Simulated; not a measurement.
# Be2O2, a composed functional: a self-consistent calculation at fixed positions

Program: an electronic-structure code (development build), plane waves with its own PAW datasets. The cell is strained, with displaced atoms. It was generated, and needn't be a real material.

## Input

Lengths are in Å, energies in eV and positions fractional. Keys for the starting density, mixing and convergence are left out.

```yaml
crystal:
  lattice:
    - [2.766153, -0.00233, -0.001945]
    - [-1.385095, 2.39355, 0.002975]
    - [-0.003157, 0.003754, 4.486377]
  atoms:
    - { symbol: Be, position: [0.353305, 0.677897, 0.012948] }
    - { symbol: Be, position: [0.683492, 0.357271, 0.499139] }
    - { symbol: O, position: [0.330759, 0.660086, 0.374428] }
    - { symbol: O, position: [0.656601, 0.328004, 0.879054] }
kpoints:
  mp_grid: { grid: [7, 7, 4], shift: [0.5, 0.5, 0.5] }
magnetization:
  spin_polarized: false
scf:
  occupations: { method: cold, width: 0.2582 }
  lower_state_search: "off"
hamiltonian:
  pseudopotentials: { kind: paw }
  xc:
    exchange: { pbe: { weight: 1.0, kappa: 1.141, mu: 0.2666 } }
    correlation: pbesol
basis:
  ecutwfc: 420
```

## Result

- Free energy: -1343.6791 eV per cell, -335.9198 eV per atom (its zero depends on the PAW datasets)
- Energy extrapolated to zero smearing: -1343.6791 eV per cell
- Valence electrons: 16
- k-points at the start of the run: 98
- Spin: not polarised

Electrons near each atom are the smooth valence density's integral over a sphere (radii in Å: Be 1.31, O 0.95). The spheres may overlap, only waves up to 11 Å⁻¹ are summed, and the values aren't ionic charges.

| Atom | Electrons |
|---|---|
| Be 1 | 4.00 |
| Be 2 | 3.84 |
| O 3 | 5.93 |
| O 4 | 5.89 |

Long-wave Fourier components of the smooth valence density, as the integral over the cell of the density times exp(-iG·r), in electrons:

| h k l | d, Å | Re | Im |
|---|---|---|---|
| 0 0 1 | 4.486 | 0.13 | -0.19 |
| 1 -1 0 | 2.397 | -3.90 | 0.01 |
| 1 0 0 | 2.393 | -4.26 | -0.15 |
| 0 1 0 | 2.392 | -4.14 | -0.11 |
| 0 0 2 | 2.243 | 0.53 | 7.15 |
| 1 -1 -1 | 2.116 | -4.14 | -4.00 |
| 0 1 1 | 2.112 | 4.19 | -3.67 |
| 1 -1 1 | 2.112 | 4.09 | -3.88 |
| 1 0 -1 | 2.112 | 3.76 | 3.93 |
| 1 0 1 | 2.111 | -4.22 | 3.70 |
| 0 1 -1 | 2.110 | -3.87 | -4.07 |
| 1 -1 -2 | 1.639 | -0.04 | 1.95 |
| 0 1 2 | 1.638 | 0.02 | -2.31 |
| 1 0 -2 | 1.637 | -0.16 | 2.37 |

This state isn't known to be the ground state.
